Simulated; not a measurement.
# Ge2Ag2Ba, r2SCAN: a self-consistent calculation at fixed positions

Program: an electronic-structure code (development build), plane waves with its own PAW datasets. The cell is strained, with displaced atoms. It was generated, and needn't be a real material.

## Input

Lengths are in Å, energies in eV and positions fractional. Keys for the starting density, mixing and convergence are left out.

```yaml
crystal:
  lattice:
    - [-0.066599, 4.542427, 0.097803]
    - [4.255949, -0.066599, 0.132204]
    - [1.940389, 2.123775, -5.057809]
  atoms:
    - { symbol: Ge, position: [0.40346, 0.383578, 0.228467] }
    - { symbol: Ge, position: [0.595885, 0.607776, 0.759205] }
    - { symbol: Ag, position: [0.719322, 0.230481, 0.488655] }
    - { symbol: Ag, position: [0.267132, 0.772848, 0.492444] }
    - { symbol: Ba, position: [0.998819, 0.005069, 0.011944] }
kpoints:
  mp_grid: { grid: [4, 5, 4], shift: [0.5, 0.0, 0.0] }
magnetization:
  spin_polarized: false
scf:
  occupations: { method: fermi_dirac }
  lower_state_search: "off"
hamiltonian:
  pseudopotentials: { kind: paw }
  xc: r2scan
basis:
  ecutwfc: 500
```

## Result

- Free energy: -29778.8549 eV per cell, -5955.7710 eV per atom (its zero depends on the PAW datasets)
- Energy extrapolated to zero smearing: -29778.8273 eV per cell
- Valence electrons: 76
- k-points at the start of the run: 40
- Spin: not polarised

Electrons near each atom are the smooth valence density's integral over a sphere (radii in Å: Ge 1.40, Ag 1.40, Ba 1.40). The spheres may overlap, only waves up to 11 Å⁻¹ are summed, and the values aren't ionic charges.

| Atom | Electrons |
|---|---|
| Ge 1 | 13.29 |
| Ge 2 | 13.21 |
| Ag 3 | 18.36 |
| Ag 4 | 18.35 |
| Ba 5 | 7.46 |

Long-wave Fourier components of the smooth valence density, as the integral over the cell of the density times exp(-iG·r), in electrons:

| h k l | d, Å | Re | Im |
|---|---|---|---|
| 0 0 1 | 5.162 | -23.6 | -2.36 |
| 1 0 0 | 4.224 | -17.8 | -0.20 |
| 1 0 1 | 4.087 | -4.34 | -0.46 |
| 0 1 0 | 4.017 | -7.80 | -0.67 |
| 0 1 1 | 3.846 | -15.0 | -1.78 |
| 1 -1 0 | 3.152 | -2.60 | -1.75 |
| 1 1 1 | 3.052 | -1.64 | -1.26 |
| 1 0 -1 | 2.803 | 15.3 | -0.15 |
| 0 1 -1 | 2.759 | 10.5 | 0.20 |
| 1 1 0 | 2.718 | 29.9 | 0.79 |
| 1 -1 1 | 2.708 | 25.8 | 2.52 |
| 1 0 2 | 2.684 | 11.3 | -0.02 |
| 1 -1 -1 | 2.673 | 29.2 | -0.07 |
| 0 1 2 | 2.597 | 16.9 | 1.10 |

This state isn't known to be the ground state.
